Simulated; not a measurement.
# Au2SrSi2, PBE: a self-consistent calculation at fixed positions

Program: an electronic-structure code (development build), plane waves with its own PAW datasets. The cell matches entry 7209413 of the Crystallography Open Database, at 0.992 times its volume per atom.

## Input

Lengths are in Å, energies in eV and positions fractional. Keys for the starting density, mixing and convergence are left out.

```yaml
crystal:
  lattice:
    - [0.0, 4.358057, 0.0]
    - [4.358057, 0.0, 0.0]
    - [2.179029, 2.179029, -5.056144]
  atoms:
    - { symbol: Au, position: [0.75, 0.25, 0.5] }
    - { symbol: Au, position: [0.25, 0.75, 0.5] }
    - { symbol: Sr, position: [0.0, 0.0, 0.0] }
    - { symbol: Si, position: [0.363, 0.363, 0.274] }
    - { symbol: Si, position: [0.637, 0.637, 0.726] }
kpoints:
  mp_grid: { grid: [5, 5, 4], shift: [0.0, 0.0, 0.0] }
magnetization:
  spin_polarized: false
scf:
  occupations: { method: fermi_dirac }
  lower_state_search: "off"
hamiltonian:
  pseudopotentials: { kind: paw }
  xc: pbe
basis:
  ecutwfc: 420
```

## Result

- Free energy: -31116.3559 eV per cell, -6223.2712 eV per atom (its zero depends on the PAW datasets)
- Energy extrapolated to zero smearing: -31116.3181 eV per cell
- Valence electrons: 56
- k-points at the start of the run: 33
- Spin: not polarised

Electrons near each atom are the smooth valence density's integral over a sphere (radii in Å: Au 1.40, Sr 1.40, Si 1.40). The spheres may overlap, only waves up to 11 Å⁻¹ are summed, and the values aren't ionic charges.

| Atom | Electrons |
|---|---|
| Au 1 | 18.16 |
| Au 2 | 18.16 |
| Sr 3 | 8.10 |
| Si 4 | 3.60 |
| Si 5 | 3.60 |

Long-wave Fourier components of the smooth valence density, as its integral over the cell times exp(-iG·r), in electrons:

| h k l | d, Å | Re | Im |
|---|---|---|---|
| 0 0 1 | 5.056 | -25.1 | 0.00 |
| 0 1 0 | 4.002 | 3.60 | 0.00 |
| 0 1 1 | 4.002 | 3.61 | 0.00 |
| 1 0 0 | 4.002 | 3.60 | 0.00 |
| 1 0 1 | 4.002 | 3.61 | 0.00 |
| 1 1 1 | 3.082 | -16.9 | 0.00 |
| 1 -1 0 | 3.082 | -16.9 | 0.00 |
| 0 1 2 | 2.666 | 5.11 | 0.00 |
| 0 1 -1 | 2.666 | 5.11 | 0.00 |
| 1 0 2 | 2.666 | 5.11 | 0.00 |
| 1 0 -1 | 2.666 | 5.11 | 0.00 |
| 1 1 0 | 2.631 | 24.2 | 0.00 |
| 1 1 2 | 2.631 | 24.2 | 0.00 |
| 1 -1 1 | 2.631 | 24.2 | 0.00 |

This state isn't known to be the ground state.
